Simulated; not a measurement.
# Sb2Mn2F4O4, r2SCAN: a self-consistent calculation at fixed positions

Program: an electronic-structure code (development build), plane waves with its own PAW datasets. The cell is a known structure type with other elements put in, at an estimated volume. It was generated, and needn't be a real material.

## Input

Lengths are in Å, energies in eV and positions fractional. Keys for the starting density, mixing and convergence are left out.

```yaml
crystal:
  lattice:
    - [0.0, 5.080527, 0.0]
    - [6.100576, -2.540264, 0.0]
    - [1.352933, 0.0, -5.468196]
  atoms:
    - { symbol: Sb, position: [0.18497, 0.0, 0.75] }
    - { symbol: Sb, position: [0.81503, 0.0, 0.25] }
    - { symbol: Mn, position: [0.5, 0.5, 0.0], spin: 4.5 }
    - { symbol: Mn, position: [0.0, 0.5, 0.5], spin: 4.5 }
    - { symbol: F, position: [0.7438, 0.3928, 0.8171] }
    - { symbol: F, position: [0.351, 0.6072, 0.6829] }
    - { symbol: F, position: [0.2562, 0.6072, 0.1829] }
    - { symbol: F, position: [0.649, 0.3928, 0.3171] }
    - { symbol: O, position: [0.1858, 0.1958, 0.0325] }
    - { symbol: O, position: [0.99, 0.8042, 0.4675] }
    - { symbol: O, position: [0.8142, 0.8042, 0.9675] }
    - { symbol: O, position: [0.01, 0.1958, 0.5325] }
kpoints:
  mp_grid: { grid: [4, 3, 4], shift: [0.0, 0.5, 0.5] }
magnetization:
  spin_polarized: true
scf:
  occupations: { method: fermi_dirac }
hamiltonian:
  pseudopotentials: { kind: paw }
  xc: r2scan
basis:
  ecutwfc: 500
```

## Result

- Free energy: -26323.4133 eV per cell, -2193.6178 eV per atom (its zero depends on the PAW datasets)
- Energy extrapolated to zero smearing: -26323.3848 eV per cell
- Valence electrons: 112
- k-points at the start of the run: 24
- Spin: collinear
- Total spin moment of the cell: about 8.0 μB

Electrons near each atom are the smooth valence density's integral over a sphere (radii in Å: Sb 1.40, Mn 1.40, F 0.96, O 0.95). The spheres may overlap, only waves up to 11 Å⁻¹ are summed, and the values aren't ionic charges. The spin moments are the program's own, from other spheres that don't overlap.

| Atom | Electrons | Spin moment, μB |
|---|---|---|
| Sb 1 | 13.05 | 0.00 |
| Sb 2 | 13.05 | 0.00 |
| Mn 3 | 14.49 | 3.50 |
| Mn 4 | 14.49 | 3.49 |
| F 5 | 6.73 | 0.04 |
| F 6 | 6.73 | 0.04 |
| F 7 | 6.73 | 0.04 |
| F 8 | 6.73 | 0.04 |
| O 9 | 5.72 | -0.03 |
| O 10 | 5.72 | -0.03 |
| O 11 | 5.72 | -0.03 |
| O 12 | 5.72 | -0.03 |

Long-wave Fourier components of the smooth valence density, as its integral over the cell times exp(-iG·r), in electrons:

| h k l | d, Å | Re | Im |
|---|---|---|---|
| 0 1 0 | 5.922 | -14.5 | 0.00 |
| 1 -1 0 | 4.669 | 15.8 | 0.00 |
| 1 0 0 | 4.669 | 15.8 | 0.00 |
| 1 0 1 | 3.729 | -11.1 | 0.00 |
| 1 -1 -1 | 3.729 | 11.1 | 0.00 |
| 1 -1 1 | 3.396 | 38.5 | 0.00 |
| 1 0 -1 | 3.396 | -38.5 | 0.00 |
| 1 1 0 | 3.117 | 20.7 | 0.00 |
| 1 -2 0 | 3.117 | 20.7 | 0.00 |
| 0 2 0 | 2.961 | 28.5 | 0.00 |
| 1 -2 -1 | 2.961 | -31.4 | 0.00 |
| 1 1 1 | 2.961 | 31.4 | 0.00 |
| 0 1 2 | 2.746 | -16.3 | 0.00 |
| 0 0 2 | 2.734 | 4.53 | 0.00 |

This state isn't known to be the ground state.
